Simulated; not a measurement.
# Bi2Ag2Eu2, r2SCAN: a self-consistent calculation at fixed positions

Program: an electronic-structure code (development build), plane waves with its own PAW datasets. The cell is strained, with displaced atoms. It was generated, and needn't be a real material.

## Input

Lengths are in Å, energies in eV and positions fractional. Keys for the starting density, mixing and convergence are left out.

```yaml
crystal:
  lattice:
    - [4.799613, 0.018937, -0.083157]
    - [-2.383407, 4.243249, 0.17311]
    - [-0.138777, 0.253465, 8.293994]
  atoms:
    - { symbol: Bi, position: [0.335714, 0.681325, 0.237408] }
    - { symbol: Bi, position: [0.692438, 0.393612, 0.740176] }
    - { symbol: Ag, position: [0.34153, 0.679523, 0.757691] }
    - { symbol: Ag, position: [0.651066, 0.286911, 0.223887] }
    - { symbol: Eu, position: [0.041349, 0.023999, 0.969003] }
    - { symbol: Eu, position: [0.042221, 0.005697, 0.508317] }
kpoints:
  mp_grid: { grid: [4, 4, 2], shift: [0.0, 0.5, 0.0] }
magnetization:
  spin_polarized: true
scf:
  occupations: { method: fermi_dirac }
hamiltonian:
  pseudopotentials: { kind: paw }
  xc: r2scan
basis:
  ecutwfc: 500
```

## Result

- Free energy: -57593.9194 eV per cell, -9598.9866 eV per atom (its zero depends on the PAW datasets)
- Energy extrapolated to zero smearing: -57593.8844 eV per cell
- Valence electrons: 102
- k-points at the start of the run: 16
- Spin: collinear
- Total spin moment of the cell: about 14.0 μB

Electrons near each atom are the smooth valence density's integral over a sphere (radii in Å: Bi 1.40, Ag 1.40, Eu 1.40). The spheres may overlap, only waves up to 11 Å⁻¹ are summed, and the values aren't ionic charges. The spin moments are the program's own, from other spheres that don't overlap.

| Atom | Electrons | Spin moment, μB |
|---|---|---|
| Bi 1 | 13.03 | -0.03 |
| Bi 2 | 13.10 | -0.03 |
| Ag 3 | 18.18 | 0.00 |
| Ag 4 | 18.14 | -0.01 |
| Eu 5 | 14.80 | 6.87 |
| Eu 6 | 14.79 | 6.88 |

Long-wave Fourier components of the smooth valence density, as its integral over the cell times exp(-iG·r), in electrons:

| h k l | d, Å | Re | Im |
|---|---|---|---|
| 0 0 1 | 8.278 | 3.77 | 4.00 |
| 0 1 0 | 4.247 | 1.55 | -0.27 |
| 1 0 0 | 4.194 | -2.72 | -5.96 |
| 1 -1 0 | 4.160 | -3.13 | -4.03 |
| 0 0 2 | 4.139 | -26.8 | -3.00 |
| 0 1 1 | 3.877 | -12.7 | -5.69 |
| 1 -1 -1 | 3.810 | 3.07 | -5.81 |
| 1 0 1 | 3.742 | 4.83 | 4.97 |
| 1 0 -1 | 3.741 | -9.06 | -4.54 |
| 0 1 -1 | 3.687 | 10.7 | 1.78 |
| 1 -1 1 | 3.631 | -7.51 | 8.40 |
| 0 1 2 | 3.060 | 32.7 | 0.71 |
| 1 -1 -2 | 3.027 | 43.8 | -9.62 |
| 1 0 2 | 2.946 | 42.9 | 0.61 |

This state isn't known to be the ground state.
